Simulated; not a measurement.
# As4Be2, PBE: a self-consistent calculation at fixed positions

Program: an electronic-structure code (development build), plane waves with its own PAW datasets. The cell is a known structure type with other elements put in, then strained and with its atoms displaced. It was generated, and needn't be a real material.

## Input

Lengths are in Å, energies in eV and positions fractional. Keys for the starting density, mixing and convergence are left out.

```yaml
crystal:
  lattice:
    - [3.687977, -0.011278, 0.005679]
    - [-0.011278, 3.683846, 0.000838]
    - [0.011632, 0.001717, 7.498669]
  atoms:
    - { symbol: As, position: [0.036232, 0.55386, 0.321936] }
    - { symbol: As, position: [0.507152, 0.035645, 0.680385] }
    - { symbol: As, position: [0.016729, 0.008605, 0.031809] }
    - { symbol: As, position: [0.444026, 0.51918, 0.025603] }
    - { symbol: Be, position: [0.018494, 0.531865, 0.728306] }
    - { symbol: Be, position: [0.521135, 0.053933, 0.251936] }
kpoints:
  mp_grid: { grid: [5, 5, 3], shift: [0.5, 0.5, 0.0] }
magnetization:
  spin_polarized: false
scf:
  occupations: { method: fermi_dirac }
  lower_state_search: "off"
hamiltonian:
  pseudopotentials: { kind: paw }
  xc: pbe
basis:
  ecutwfc: 420
```

## Result

- Free energy: -19606.0419 eV per cell, -3267.6736 eV per atom (its zero depends on the PAW datasets)
- Energy extrapolated to zero smearing: -19605.9973 eV per cell
- Valence electrons: 64
- k-points at the start of the run: 38
- Spin: not polarised

Electrons near each atom are the smooth valence density's integral over a sphere (radii in Å: As 1.40, Be 1.31). The spheres may overlap, only waves up to 11 Å⁻¹ are summed, and the values aren't ionic charges.

| Atom | Electrons |
|---|---|
| As 1 | 13.92 |
| As 2 | 13.84 |
| As 3 | 14.24 |
| As 4 | 14.26 |
| Be 5 | 1.44 |
| Be 6 | 1.75 |

Long-wave Fourier components of the smooth valence density, as its integral over the cell times exp(-iG·r), in electrons:

| h k l | d, Å | Re | Im |
|---|---|---|---|
| 0 0 1 | 7.499 | 15.1 | -4.88 |
| 0 0 2 | 3.749 | 5.26 | -8.06 |
| 1 0 0 | 3.688 | 0.27 | -7.11 |
| 0 1 0 | 3.684 | 0.45 | 1.86 |
| 1 0 1 | 3.313 | -2.83 | -22.1 |
| 0 1 1 | 3.307 | 5.13 | 17.0 |
| 0 1 -1 | 3.306 | -5.03 | -16.7 |
| 1 0 -1 | 3.305 | 3.67 | 14.4 |
| 1 0 2 | 2.633 | 1.21 | 10.3 |
| 0 1 2 | 2.628 | -4.41 | -14.2 |
| 0 1 -2 | 2.627 | 3.22 | 14.3 |
| 1 0 -2 | 2.625 | 0.01 | -15.9 |
| 1 -1 0 | 2.614 | -1.24 | 0.98 |
| 1 1 0 | 2.598 | 1.02 | 8.09 |

This state isn't known to be the ground state.
